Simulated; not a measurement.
# Br4Zn8N4, r2SCAN: a self-consistent calculation at fixed positions

Program: an electronic-structure code (development build), plane waves with its own PAW datasets. The cell is a known structure type with other elements put in, at an estimated volume, with no exact symmetry. It was generated, and needn't be a real material.

## Input

Lengths are in Å, energies in eV and positions fractional. Keys for the starting density, mixing and convergence are left out.

```yaml
crystal:
  lattice:
    - [6.28563555, 0.16123515, 0.1604103]
    - [0.19824074, 7.7727399, 0.14893648]
    - [0.15710989, 0.1186423, 6.00596]
  atoms:
    - { symbol: Br, position: [0.417823, 0.378983, 0.376261] }
    - { symbol: Br, position: [0.57373, 0.620624, 0.875707] }
    - { symbol: Br, position: [0.077523, 0.878291, 0.873154] }
    - { symbol: Br, position: [0.919763, 0.115852, 0.374222] }
    - { symbol: Zn, position: [0.63384, 0.684545, 0.349849] }
    - { symbol: Zn, position: [0.374567, 0.31787, 0.845427] }
    - { symbol: Zn, position: [0.868607, 0.18174, 0.838947] }
    - { symbol: Zn, position: [0.135421, 0.822514, 0.348943] }
    - { symbol: Zn, position: [0.482338, 0.96818, 0.655755] }
    - { symbol: Zn, position: [0.523152, 0.033458, 0.155623] }
    - { symbol: Zn, position: [0.017473, 0.468846, 0.154426] }
    - { symbol: Zn, position: [0.977316, 0.532985, 0.660467] }
    - { symbol: "N", position: [0.429023, 0.875937, 0.373956] }
    - { symbol: "N", position: [0.566422, 0.12006, 0.870905] }
    - { symbol: "N", position: [0.06813, 0.375845, 0.875768] }
    - { symbol: "N", position: [0.928953, 0.623488, 0.371892] }
kpoints:
  mp_grid: { grid: [3, 3, 3], shift: [0.0, 0.5, 0.5] }
magnetization:
  spin_polarized: false
scf:
  occupations: { method: fermi_dirac, width: 0.0281 }
  lower_state_search: "off"
hamiltonian:
  pseudopotentials: { kind: paw }
  xc: r2scan
basis:
  ecutwfc: 500
```

## Result

- Free energy: -39323.8256 eV per cell, -2457.7391 eV per atom (its zero depends on the PAW datasets)
- Energy extrapolated to zero smearing: -39323.8256 eV per cell
- Valence electrons: 144
- k-points at the start of the run: 14
- Spin: not polarised

Electrons near each atom are the smooth valence density's integral over a sphere (radii in Å: Br 1.40, Zn 1.40, N 1.02). The spheres may overlap, only waves up to 11 Å⁻¹ are summed, and the values aren't ionic charges.

| Atom | Electrons |
|---|---|
| Br 1 | 6.09 |
| Br 2 | 6.11 |
| Br 3 | 6.10 |
| Br 4 | 6.12 |
| Zn 5 | 11.57 |
| Zn 6 | 11.53 |
| Zn 7 | 11.32 |
| Zn 8 | 11.39 |
| Zn 9 | 11.57 |
| Zn 10 | 11.84 |
| Zn 11 | 11.76 |
| Zn 12 | 11.78 |
| N 13 | 5.00 |
| N 14 | 5.01 |
| N 15 | 4.99 |
| N 16 | 4.98 |

Long-wave Fourier components of the smooth valence density, as its integral over the cell times exp(-iG·r), in electrons:

| h k l | d, Å | Re | Im |
|---|---|---|---|
| 0 1 0 | 7.761 | 0.62 | 0.18 |
| 1 0 0 | 6.274 | -0.41 | 0.69 |
| 0 0 1 | 5.997 | -0.48 | 0.79 |
| 1 1 0 | 5.002 | -26.6 | 0.15 |
| 0 1 1 | 4.832 | 21.9 | -24.7 |
| 1 -1 0 | 4.765 | -26.6 | -0.38 |
| 0 1 -1 | 4.663 | -23.5 | -23.9 |
| 1 0 1 | 4.448 | -0.25 | -0.17 |
| 1 0 -1 | 4.230 | 0.44 | 0.00 |
| 1 1 1 | 3.968 | -5.70 | 9.26 |
| 0 2 0 | 3.881 | 11.6 | 0.18 |
| 1 -1 1 | 3.759 | -5.58 | 7.87 |
| 1 1 -1 | 3.726 | 4.89 | 8.50 |
| 1 -1 -1 | 3.703 | 4.45 | 8.43 |

This state isn't known to be the ground state.
